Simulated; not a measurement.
# Sb3CuHf2, a composed functional: a self-consistent calculation at fixed positions

Program: an electronic-structure code (development build), plane waves with its own PAW datasets. The cell is strained, with displaced atoms. It was generated, and needn't be a real material.

## Input

Lengths are in Å, energies in eV and positions fractional. Keys for the starting density, mixing and convergence are left out.

```yaml
crystal:
  lattice:
    - [3.858661, -0.010448, 0.004832]
    - [-0.010448, 3.974594, -0.032112]
    - [0.01059, -0.070378, 8.743305]
  atoms:
    - { symbol: Sb, position: [0.509223, 0.515113, 0.005642] }
    - { symbol: Cu, position: [0.969416, 0.036045, 0.982824], spin: 1.0 }
    - { symbol: Hf, position: [0.014039, 0.554177, 0.755794] }
    - { symbol: Hf, position: [0.50532, 0.947935, 0.242762] }
    - { symbol: Sb, position: [0.95127, 0.582327, 0.427911] }
    - { symbol: Sb, position: [0.435618, 0.982513, 0.628035] }
kpoints:
  mp_grid: { grid: [3, 3, 1], shift: [0, 0, 0] }
magnetization:
  spin_polarized: true
scf:
  occupations: { method: cold, width: 0.1013 }
hamiltonian:
  pseudopotentials: { kind: paw }
  xc:
    exchange: pbe
    correlation: pbe
    exx: { coeff: 0.223, omega: 0.193 }
basis:
  ecutwfc: 420
```

## Result

The hybrid ran on the mesh above. Its free energy and density were then corrected to a 5×5×2 mesh, by adding the change that a PBE run showed between the two meshes.

- Free energy: -57532.9987 eV per cell, -9588.8331 eV per atom (its zero depends on the PAW datasets)
- Valence electrons: 116
- k-points at the start of the run: 5
- Spin: collinear, with every site's spin moment under 0.01 μB

Electrons near each atom are the smooth valence density's integral over a sphere (radii in Å: Sb 1.40, Cu 1.40, Hf 1.40). The spheres may overlap, only waves up to 11 Å⁻¹ are summed, and the values aren't ionic charges.

| Atom | Electrons |
|---|---|
| Sb 1 | 13.37 |
| Cu 2 | 18.63 |
| Hf 3 | 24.01 |
| Hf 4 | 23.83 |
| Sb 5 | 13.21 |
| Sb 6 | 13.28 |

Long-wave Fourier components of the smooth valence density, as its integral over the cell times exp(-iG·r), in electrons:

| h k l | d, Å | Re | Im |
|---|---|---|---|
| 0 0 1 | 8.742 | 12.0 | 5.45 |
| 0 0 2 | 4.371 | -7.69 | -0.04 |
| 0 1 0 | 3.974 | 6.31 | 17.2 |
| 1 0 0 | 3.859 | 5.44 | 1.61 |
| 0 1 -1 | 3.640 | 4.57 | 15.9 |
| 0 1 1 | 3.596 | 7.79 | -30.4 |
| 1 0 1 | 3.533 | 9.02 | 32.7 |
| 1 0 -1 | 3.527 | -3.46 | -25.6 |
| 0 1 -2 | 2.964 | 1.65 | 2.68 |
| 0 1 2 | 2.917 | -1.46 | -24.4 |
| 0 0 3 | 2.914 | 22.8 | 0.85 |
| 1 0 2 | 2.896 | 4.67 | 26.7 |
| 1 0 -2 | 2.889 | 16.4 | -14.9 |
| 1 -1 0 | 2.776 | -23.7 | -0.68 |

This state isn't known to be the ground state.
